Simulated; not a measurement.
# K4HgP2, r2SCAN with spin-orbit coupling: a self-consistent calculation at fixed positions

Program: an electronic-structure code (development build), plane waves with its own PAW datasets. The cell is strained, with displaced atoms. It was generated, and needn't be a real material.

## Input

Lengths are in Å, energies in eV and positions fractional. Keys for the starting density, mixing and convergence are left out.

```yaml
crystal:
  lattice:
    - [2.796238, 4.887161, -0.047983]
    - [-2.805843, 4.892707, -0.062566]
    - [0.026326, -3.361159, 8.859909]
  atoms:
    - { symbol: K, position: [0.393249, 0.402441, 0.172335] }
    - { symbol: K, position: [0.623255, 0.623576, 0.846743] }
    - { symbol: Hg, position: [0.02549, 0.982001, 0.99319] }
    - { symbol: P, position: [0.085712, 0.110788, 0.265542] }
    - { symbol: P, position: [0.910923, 0.903246, 0.746968] }
    - { symbol: K, position: [0.180576, 0.244149, 0.637577] }
    - { symbol: K, position: [0.794576, 0.792976, 0.37496] }
kpoints:
  mp_grid: { grid: [4, 4, 2], shift: [0.5, 0.0, 0.0] }
magnetization:
  noncollinear: true
  spin_orbit: true
scf:
  occupations: { method: fermi_dirac }
hamiltonian:
  pseudopotentials: { kind: paw_fr }
  xc: r2scan
basis:
  ecutwfc: 500
```

## Result

- Free energy: -21491.8709 eV per cell, -3070.2673 eV per atom (its zero depends on the PAW datasets)
- Energy extrapolated to zero smearing: -21491.8708 eV per cell
- Valence electrons: 66
- k-points at the start of the run: 16
- Spin: spinor wavefunctions, with every site's spin moment under 0.01 μB

Electrons near each atom are the smooth valence density's integral over a sphere (radii in Å: K 1.40, Hg 1.40, P 1.39). The spheres may overlap, only waves up to 11 Å⁻¹ are summed, and the values aren't ionic charges.

| Atom | Electrons |
|---|---|
| K 1 | 7.84 |
| K 2 | 7.84 |
| Hg 3 | 18.92 |
| P 4 | 4.42 |
| P 5 | 4.71 |
| K 6 | 7.84 |
| K 7 | 7.84 |

Long-wave Fourier components of the smooth valence density, as its integral over the cell times exp(-iG·r), in electrons:

| h k l | d, Å | Re | Im |
|---|---|---|---|
| 0 0 1 | 8.821 | 15.6 | 0.71 |
| 1 1 -1 | 4.827 | 15.8 | -0.67 |
| 1 0 0 | 4.771 | 16.9 | -1.68 |
| 0 1 0 | 4.771 | 13.7 | 2.21 |
| 0 1 -1 | 4.590 | 10.9 | 1.92 |
| 1 0 -1 | 4.569 | 9.06 | -4.49 |
| 1 1 0 | 4.552 | 8.94 | -0.66 |
| 0 0 2 | 4.411 | 1.82 | 2.70 |
| 1 1 -2 | 3.975 | 7.24 | -1.68 |
| 1 0 1 | 3.902 | 5.31 | -0.11 |
| 0 1 1 | 3.890 | 6.90 | 3.08 |
| 0 1 -2 | 3.610 | 31.9 | 0.22 |
| 1 0 -2 | 3.591 | 30.3 | -1.50 |
| 1 1 1 | 3.551 | 30.7 | -2.61 |

This state isn't known to be the ground state.
